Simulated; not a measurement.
# ErRu2Ge2, PBE: a self-consistent calculation at fixed positions

Program: an electronic-structure code (development build), plane waves with its own PAW datasets. The cell is a known structure type with other elements put in, then strained and with its atoms displaced. It was generated, and needn't be a real material.

## Input

Lengths are in Å, energies in eV and positions fractional. Keys for the starting density, mixing and convergence are left out.

```yaml
crystal:
  lattice:
    - [0.004158, 4.226319, 0.001363]
    - [4.14585, 0.004158, 0.078074]
    - [1.983989, 2.113649, -4.853143]
  atoms:
    - { symbol: Er, position: [0.969754, 0.978787, 0.033375] }
    - { symbol: Ru, position: [0.807851, 0.233972, 0.490592] }
    - { symbol: Ru, position: [0.292522, 0.741757, 0.478065] }
    - { symbol: Ge, position: [0.366682, 0.35415, 0.23144] }
    - { symbol: Ge, position: [0.590044, 0.635581, 0.785328] }
kpoints:
  mp_grid: { grid: [5, 5, 4], shift: [0.5, 0.0, 0.0] }
magnetization:
  spin_polarized: false
scf:
  occupations: { method: fermi_dirac }
  lower_state_search: "off"
hamiltonian:
  pseudopotentials: { kind: paw }
  xc: pbe
basis:
  ecutwfc: 420
```

## Result

- Free energy: -32434.7439 eV per cell, -6486.9488 eV per atom (its zero depends on the PAW datasets)
- Energy extrapolated to zero smearing: -32434.4276 eV per cell
- Valence electrons: 82
- k-points at the start of the run: 51
- Spin: not polarised

Electrons near each atom are the smooth valence density's integral over a sphere (radii in Å: Er 1.40, Ru 1.40, Ge 1.40). The spheres may overlap, only waves up to 11 Å⁻¹ are summed, and the values aren't ionic charges.

| Atom | Electrons |
|---|---|
| Er 1 | 20.06 |
| Ru 2 | 15.35 |
| Ru 3 | 15.29 |
| Ge 4 | 13.88 |
| Ge 5 | 13.47 |

Long-wave Fourier components of the smooth valence density, as its integral over the cell times exp(-iG·r), in electrons:

| h k l | d, Å | Re | Im |
|---|---|---|---|
| 0 0 1 | 4.890 | -4.20 | -6.64 |
| 1 0 0 | 3.880 | 0.90 | 0.56 |
| 1 0 1 | 3.879 | -2.02 | -1.27 |
| 0 1 0 | 3.868 | 3.28 | 1.81 |
| 0 1 1 | 3.765 | -2.06 | -0.82 |
| 1 1 1 | 2.962 | 14.2 | 6.54 |
| 1 -1 0 | 2.956 | 15.6 | 10.1 |
| 0 1 -1 | 2.610 | 22.9 | 5.43 |
| 1 0 -1 | 2.582 | 20.6 | 6.82 |
| 1 0 2 | 2.581 | 23.7 | -2.93 |
| 1 1 0 | 2.564 | 28.0 | 0.16 |
| 1 -1 1 | 2.560 | 28.2 | -6.73 |
| 0 1 2 | 2.517 | 17.3 | -4.27 |
| 1 1 2 | 2.503 | 34.5 | -1.51 |

This state isn't known to be the ground state.
